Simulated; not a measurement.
# La4Bi2, PBE: a self-consistent calculation at fixed positions

Program: an electronic-structure code (development build), plane waves with its own PAW datasets. The cell is a known structure type with other elements put in, at an estimated volume. It was generated, and needn't be a real material.

## Input

Lengths are in Å, energies in eV and positions fractional. Keys for the starting density, mixing and convergence are left out.

```yaml
crystal:
  lattice:
    - [0.0, 4.89897, 0.0]
    - [4.89897, 0.0, 0.0]
    - [2.449485, 2.449485, -8.583576]
  atoms:
    - { symbol: La, position: [0.5, 0.0, 0.0] }
    - { symbol: La, position: [0.0, 0.5, 0.0] }
    - { symbol: La, position: [0.334, 0.334, 0.332] }
    - { symbol: La, position: [0.666, 0.666, 0.668] }
    - { symbol: Bi, position: [0.14, 0.14, 0.72] }
    - { symbol: Bi, position: [0.86, 0.86, 0.28] }
kpoints:
  mp_grid: { grid: [4, 4, 2], shift: [0.0, 0.0, 0.0] }
magnetization:
  spin_polarized: false
scf:
  occupations: { method: cold, width: 0.0174 }
  lower_state_search: "off"
hamiltonian:
  pseudopotentials: { kind: paw }
  xc: pbe
basis:
  ecutwfc: 420
```

## Result

- Free energy: -49797.5508 eV per cell, -8299.5918 eV per atom (its zero depends on the PAW datasets)
- Energy extrapolated to zero smearing: -49797.5504 eV per cell
- Valence electrons: 74
- k-points at the start of the run: 14
- Spin: not polarised

Electrons near each atom are the smooth valence density's integral over a sphere (radii in Å: La 1.40, Bi 1.40). The spheres may overlap, only waves up to 11 Å⁻¹ are summed, and the values aren't ionic charges.

| Atom | Electrons |
|---|---|
| La 1 | 8.34 |
| La 2 | 8.34 |
| La 3 | 8.18 |
| La 4 | 8.18 |
| Bi 5 | 13.00 |
| Bi 6 | 13.00 |

Long-wave Fourier components of the smooth valence density, as its integral over the cell times exp(-iG·r), in electrons:

| h k l | d, Å | Re | Im |
|---|---|---|---|
| 0 0 1 | 8.584 | 4.62 | 0.00 |
| 0 1 0 | 4.711 | 7.41 | 0.00 |
| 0 1 1 | 4.711 | 7.40 | 0.00 |
| 1 0 0 | 4.711 | 7.41 | 0.00 |
| 1 0 1 | 4.711 | 7.40 | 0.00 |
| 0 0 2 | 4.292 | -13.7 | 0.00 |
| 0 1 2 | 3.721 | -6.28 | 0.00 |
| 0 1 -1 | 3.721 | -6.30 | 0.00 |
| 1 0 2 | 3.721 | -6.28 | 0.00 |
| 1 0 -1 | 3.721 | -6.30 | 0.00 |
| 1 1 1 | 3.464 | 18.3 | 0.00 |
| 1 -1 0 | 3.464 | 18.3 | 0.00 |
| 1 1 0 | 3.212 | -16.4 | 0.00 |
| 1 1 2 | 3.212 | -16.4 | 0.00 |

This state isn't known to be the ground state.
